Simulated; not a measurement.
# SnAuMg, PBE: a self-consistent calculation at fixed positions

Program: an electronic-structure code (development build), plane waves with its own PAW datasets. The cell matches entry 7209392 of the Crystallography Open Database, at 0.999 times its volume per atom.

## Input

Lengths are in Å, energies in eV and positions fractional. Keys for the starting density, mixing and convergence are left out.

```yaml
crystal:
  lattice:
    - [0.0, 3.204298, 3.204298]
    - [3.204298, 0.0, 3.204298]
    - [3.204298, 3.204298, 0.0]
  atoms:
    - { symbol: Sn, position: [0.0, 0.0, 0.0] }
    - { symbol: Au, position: [0.25, 0.25, 0.25] }
    - { symbol: Mg, position: [0.5, 0.5, 0.5] }
kpoints:
  mp_grid: { grid: [5, 5, 5], shift: [0.0, 0.0, 0.0] }
magnetization:
  spin_polarized: false
scf:
  occupations: { method: fermi_dirac }
  lower_state_search: "off"
hamiltonian:
  pseudopotentials: { kind: paw }
  xc: pbe
basis:
  ecutwfc: 420
```

## Result

- Free energy: -21098.7174 eV per cell, -7032.9058 eV per atom (its zero depends on the PAW datasets)
- Energy extrapolated to zero smearing: -21098.7059 eV per cell
- Valence electrons: 43
- k-points at the start of the run: 10
- Spin: not polarised

Electrons near each atom are the smooth valence density's integral over a sphere (radii in Å: Sn 1.40, Au 1.40, Mg 1.40). The spheres may overlap, only waves up to 11 Å⁻¹ are summed, and the values aren't ionic charges.

| Atom | Electrons |
|---|---|
| Sn 1 | 12.33 |
| Au 2 | 18.04 |
| Mg 3 | 8.98 |

Long-wave Fourier components of the smooth valence density, as its integral over the cell times exp(-iG·r), in electrons:

| h k l | d, Å | Re | Im |
|---|---|---|---|
| 0 1 0 | 3.700 | 1.84 | -13.7 |
| 1 0 0 | 3.700 | 1.84 | -13.7 |
| 0 0 1 | 3.700 | 1.84 | -13.7 |
| 1 1 1 | 3.700 | 1.84 | 13.7 |
| 0 1 1 | 3.204 | 3.50 | 0.00 |
| 1 0 1 | 3.204 | 3.50 | 0.00 |
| 1 1 0 | 3.204 | 3.50 | 0.00 |
| 1 -1 0 | 2.266 | 20.7 | 0.00 |
| 0 1 -1 | 2.266 | 20.7 | 0.00 |
| 1 0 -1 | 2.266 | 20.7 | 0.00 |
| 1 1 2 | 2.266 | 20.7 | 0.00 |
| 1 2 1 | 2.266 | 20.7 | 0.00 |
| 2 1 1 | 2.266 | 20.7 | 0.00 |
| 0 2 1 | 1.932 | -0.65 | 6.52 |

This state isn't known to be the ground state.
